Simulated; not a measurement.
# RbMnO4, a composed functional: a self-consistent calculation at fixed positions

Program: an electronic-structure code (development build), plane waves with its own PAW datasets. The cell is a known structure type with other elements put in, at an estimated volume. It was generated, and needn't be a real material.

## Input

Lengths are in Å, energies in eV and positions fractional. Keys for the starting density, mixing and convergence are left out.

```yaml
crystal:
  lattice:
    - [3.47653588, 0.0, 0.0]
    - [0.0, 3.47653588, 0.0]
    - [0.0, 0.0, 5.99228674]
  atoms:
    - { symbol: Rb, position: [0.5, 0.5, 0.5] }
    - { symbol: Mn, position: [0.0, 0.0, 0.0], spin: 4.5 }
    - { symbol: O, position: [0.5, 0.0, 0.0] }
    - { symbol: O, position: [0.0, 0.5, 0.0] }
    - { symbol: O, position: [0.0, 0.0, 0.277] }
    - { symbol: O, position: [0.0, 0.0, 0.723] }
kpoints:
  mp_grid: { grid: [5, 5, 3], shift: [0, 0, 0] }
magnetization:
  spin_polarized: true
scf:
  occupations: { method: methfessel_paxton, width: 0.1335 }
hamiltonian:
  pseudopotentials: { kind: paw }
  xc: { preset: r2scan0, exx: 0.378 }
basis:
  ecutwfc: 500
```

## Result

- Free energy: -9443.8006 eV per cell, -1573.9668 eV per atom (its zero depends on the PAW datasets)
- Energy extrapolated to zero smearing: -9443.8006 eV per cell
- Valence electrons: 48
- k-points at the start of the run: 12
- Spin: collinear
- Total spin moment of the cell: about 0.0 μB

Electrons near each atom are the smooth valence density's integral over a sphere (radii in Å: Rb 1.40, Mn 1.40, O 0.95). The spheres may overlap, only waves up to 11 Å⁻¹ are summed, and the values aren't ionic charges. The spin moments are the program's own, from other spheres that don't overlap.

| Atom | Electrons | Spin moment, μB |
|---|---|---|
| Rb 1 | 7.51 | -0.02 |
| Mn 2 | 18.63 | 2.23 |
| O 3 | 5.92 | -0.07 |
| O 4 | 5.70 | -0.72 |
| O 5 | 5.64 | -0.66 |
| O 6 | 5.64 | -0.66 |

Long-wave Fourier components of the smooth valence density, as its integral over the cell times exp(-iG·r), in electrons:

| h k l | d, Å | Re | Im |
|---|---|---|---|
| 0 0 1 | 5.992 | 15.4 | 0.00 |
| 0 1 0 | 3.477 | 15.8 | 0.00 |
| 1 0 0 | 3.477 | 15.5 | 0.00 |
| 0 1 1 | 3.007 | 13.0 | 0.00 |
| 0 1 -1 | 3.007 | 13.0 | 0.00 |
| 1 0 1 | 3.007 | 12.6 | 0.00 |
| 1 0 -1 | 3.007 | 12.6 | 0.00 |
| 0 0 2 | 2.996 | 14.8 | 0.00 |
| 1 1 0 | 2.458 | 11.8 | 0.00 |
| 1 -1 0 | 2.458 | 11.8 | 0.00 |
| 1 1 1 | 2.274 | -2.65 | 0.28 |
| 1 1 -1 | 2.274 | -2.65 | -0.28 |
| 1 -1 1 | 2.274 | -2.65 | -0.28 |
| 1 -1 -1 | 2.274 | -2.65 | 0.28 |

This state isn't known to be the ground state.
